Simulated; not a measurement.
# Ru2Si2Lu, r2SCAN: a self-consistent calculation at fixed positions

Program: an electronic-structure code (development build), plane waves with its own PAW datasets. The cell is a known structure type with other elements put in, at an estimated volume. It was generated, and needn't be a real material.

## Input

Lengths are in Å, energies in eV and positions fractional. Keys for the starting density, mixing and convergence are left out.

```yaml
crystal:
  lattice:
    - [0.0, 4.099821, 0.0]
    - [4.099821, 0.0, 0.0]
    - [2.04991, 2.04991, -4.797329]
  atoms:
    - { symbol: Ru, position: [0.75, 0.25, 0.5] }
    - { symbol: Ru, position: [0.25, 0.75, 0.5] }
    - { symbol: Si, position: [0.3684, 0.3684, 0.2632] }
    - { symbol: Si, position: [0.6316, 0.6316, 0.7368] }
    - { symbol: Lu, position: [0.0, 0.0, 0.0] }
kpoints:
  mp_grid: { grid: [5, 5, 4], shift: [0.5, 0.5, 0.5] }
magnetization:
  spin_polarized: false
scf:
  occupations: { method: fermi_dirac }
  lower_state_search: "off"
hamiltonian:
  pseudopotentials: { kind: paw }
  xc: r2scan
basis:
  ecutwfc: 500
```

## Result

- Free energy: -27807.9073 eV per cell, -5561.5815 eV per atom (its zero depends on the PAW datasets)
- Energy extrapolated to zero smearing: -27807.8722 eV per cell
- Valence electrons: 65
- k-points at the start of the run: 30
- Spin: not polarised

Electrons near each atom are the smooth valence density's integral over a sphere (radii in Å: Ru 1.40, Si 1.40, Lu 1.40). The spheres may overlap, only waves up to 11 Å⁻¹ are summed, and the values aren't ionic charges.

| Atom | Electrons |
|---|---|
| Ru 1 | 15.62 |
| Ru 2 | 15.62 |
| Si 3 | 4.12 |
| Si 4 | 4.12 |
| Lu 5 | 22.77 |

Long-wave Fourier components of the smooth valence density, as its integral over the cell times exp(-iG·r), in electrons:

| h k l | d, Å | Re | Im |
|---|---|---|---|
| 0 0 1 | 4.797 | -5.53 | 0.00 |
| 0 1 0 | 3.770 | 16.8 | 0.00 |
| 0 1 1 | 3.770 | 16.8 | 0.00 |
| 1 0 0 | 3.770 | 16.8 | 0.00 |
| 1 0 1 | 3.770 | 16.8 | 0.00 |
| 0 1 2 | 2.522 | 16.2 | 0.00 |
| 0 1 -1 | 2.522 | 16.2 | 0.00 |
| 1 0 2 | 2.522 | 16.2 | 0.00 |
| 1 0 -1 | 2.522 | 16.2 | 0.00 |
| 1 1 2 | 2.481 | 30.8 | 0.00 |
| 1 -1 -1 | 2.481 | 30.8 | 0.00 |
| 1 1 0 | 2.481 | 30.8 | 0.00 |
| 1 -1 1 | 2.481 | 30.8 | 0.00 |
| 0 0 2 | 2.399 | 28.8 | 0.00 |

This state isn't known to be the ground state.
